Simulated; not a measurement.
# HgS4Cd, a composed functional: a self-consistent calculation at fixed positions

Program: an electronic-structure code (development build), plane waves with its own PAW datasets. The cell is strained, with displaced atoms. It was generated, and needn't be a real material.

## Input

Lengths are in Å, energies in eV and positions fractional. Keys for the starting density, mixing and convergence are left out.

```yaml
crystal:
  lattice:
    - [0.001632, 0.00345, 4.350175]
    - [5.774158, -5.766949, 2.172678]
    - [5.772353, 5.766775, -2.168351]
  atoms:
    - { symbol: Hg, position: [0.928438, 0.006791, 0.016399] }
    - { symbol: S, position: [0.404704, 0.032438, 0.258571] }
    - { symbol: S, position: [0.546752, 0.266023, 0.9455] }
    - { symbol: S, position: [0.190682, 0.984138, 0.741002] }
    - { symbol: S, position: [0.853163, 0.714904, 0.980211] }
    - { symbol: Cd, position: [0.761318, 0.508003, 0.535446] }
kpoints:
  mp_grid: { grid: [3, 1, 1], shift: [0, 0, 0] }
magnetization:
  spin_polarized: false
scf:
  occupations: { method: cold, width: 0.0148 }
hamiltonian:
  pseudopotentials: { kind: paw }
  xc:
    exchange: pbe
    correlation: pbe
    exx: [{ coeff: 0.154, omega: 0.43 }, { coeff: 0.132 }]
basis:
  ecutwfc: 420
```

## Result

The hybrid ran on the mesh above. Its free energy and density were then corrected to a 5×3×3 mesh, by adding the change that a PBE run showed between the two meshes.

- Free energy: -25670.1586 eV per cell, -4278.3598 eV per atom (its zero depends on the PAW datasets)
- Valence electrons: 64
- k-points at the start of the run: 2
- Spin: not polarised

Electrons near each atom are the smooth valence density's integral over a sphere (radii in Å: Hg 1.40, S 1.32, Cd 1.40). The spheres may overlap, only waves up to 11 Å⁻¹ are summed, and the values aren't ionic charges.

| Atom | Electrons |
|---|---|
| Hg 1 | 18.55 |
| S 2 | 4.89 |
| S 3 | 4.92 |
| S 4 | 4.77 |
| S 5 | 4.86 |
| Cd 6 | 18.45 |

Long-wave Fourier components of the smooth valence density, as its integral over the cell times exp(-iG·r), in electrons:

| h k l | d, Å | Re | Im |
|---|---|---|---|
| 0 1 0 | 8.161 | 8.83 | -0.50 |
| 0 0 1 | 8.161 | 10.1 | 4.64 |
| 0 1 1 | 5.773 | 31.5 | -7.31 |
| 0 1 -1 | 5.769 | 32.9 | 4.56 |
| 0 2 0 | 4.081 | 30.7 | -4.51 |
| 0 0 2 | 4.081 | 28.1 | -6.60 |
| 1 0 0 | 4.073 | 11.6 | 20.8 |
| 1 1 0 | 4.072 | 8.15 | -9.39 |
| 1 0 -1 | 4.070 | 13.7 | -6.92 |
| 1 1 -1 | 4.068 | 9.20 | 22.8 |
| 0 2 1 | 3.651 | -8.69 | 0.11 |
| 0 1 2 | 3.651 | -5.40 | 4.11 |
| 0 2 -1 | 3.649 | -5.16 | -1.08 |
| 0 1 -2 | 3.649 | -8.61 | -2.11 |

This state isn't known to be the ground state.
